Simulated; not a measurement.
# BiTl2AgF6, PBE: a self-consistent calculation at fixed positions

Program: an electronic-structure code (development build), plane waves with its own PAW datasets. The cell is a known structure type with other elements put in, at an estimated volume. It was generated, and needn't be a real material.

## Input

Lengths are in Å, energies in eV and positions fractional. Keys for the starting density, mixing and convergence are left out.

```yaml
crystal:
  lattice:
    - [0.0, 4.329267, 4.329267]
    - [4.329267, 0.0, 4.329267]
    - [4.329267, 4.329267, 0.0]
  atoms:
    - { symbol: Bi, position: [0.0, 0.0, 0.0] }
    - { symbol: Tl, position: [0.25, 0.25, 0.25] }
    - { symbol: Tl, position: [0.75, 0.75, 0.75] }
    - { symbol: Ag, position: [0.5, 0.5, 0.5] }
    - { symbol: F, position: [0.76, 0.24, 0.24] }
    - { symbol: F, position: [0.24, 0.76, 0.24] }
    - { symbol: F, position: [0.24, 0.76, 0.76] }
    - { symbol: F, position: [0.76, 0.24, 0.76] }
    - { symbol: F, position: [0.24, 0.24, 0.76] }
    - { symbol: F, position: [0.76, 0.76, 0.24] }
kpoints:
  mp_grid: { grid: [4, 4, 4], shift: [0.0, 0.0, 0.0] }
magnetization:
  spin_polarized: false
scf:
  occupations: { method: fermi_dirac }
  lower_state_search: "off"
hamiltonian:
  pseudopotentials: { kind: paw }
  xc: pbe
basis:
  ecutwfc: 420
```

## Result

- Free energy: -47724.7317 eV per cell, -4772.4732 eV per atom (its zero depends on the PAW datasets)
- Energy extrapolated to zero smearing: -47724.7309 eV per cell
- Valence electrons: 102
- k-points at the start of the run: 8
- Spin: not polarised

Electrons near each atom are the smooth valence density's integral over a sphere (radii in Å: Bi 1.40, Tl 1.40, Ag 1.40, F 0.96). The spheres may overlap, only waves up to 11 Å⁻¹ are summed, and the values aren't ionic charges.

| Atom | Electrons |
|---|---|
| Bi 1 | 13.25 |
| Tl 2 | 11.10 |
| Tl 3 | 11.10 |
| Ag 4 | 18.10 |
| F 5 | 6.74 |
| F 6 | 6.74 |
| F 7 | 6.74 |
| F 8 | 6.74 |
| F 9 | 6.74 |
| F 10 | 6.74 |

Long-wave Fourier components of the smooth valence density, as its integral over the cell times exp(-iG·r), in electrons:

| h k l | d, Å | Re | Im |
|---|---|---|---|
| 0 0 1 | 4.999 | -2.42 | 0.00 |
| 0 1 0 | 4.999 | -2.42 | 0.00 |
| 1 0 0 | 4.999 | -2.42 | 0.00 |
| 1 1 1 | 4.999 | -2.42 | 0.00 |
| 0 1 1 | 4.329 | 20.2 | 0.00 |
| 1 0 1 | 4.329 | 20.2 | 0.00 |
| 1 1 0 | 4.329 | 20.2 | 0.00 |
| 0 1 -1 | 3.061 | 24.1 | 0.00 |
| 1 0 -1 | 3.061 | 24.1 | 0.00 |
| 1 1 2 | 3.061 | 24.1 | 0.00 |
| 1 2 1 | 3.061 | 24.1 | 0.00 |
| 1 -1 0 | 3.061 | 24.1 | 0.00 |
| 2 1 1 | 3.061 | 24.1 | 0.00 |
| 0 1 2 | 2.611 | -5.28 | 0.00 |

This state isn't known to be the ground state.
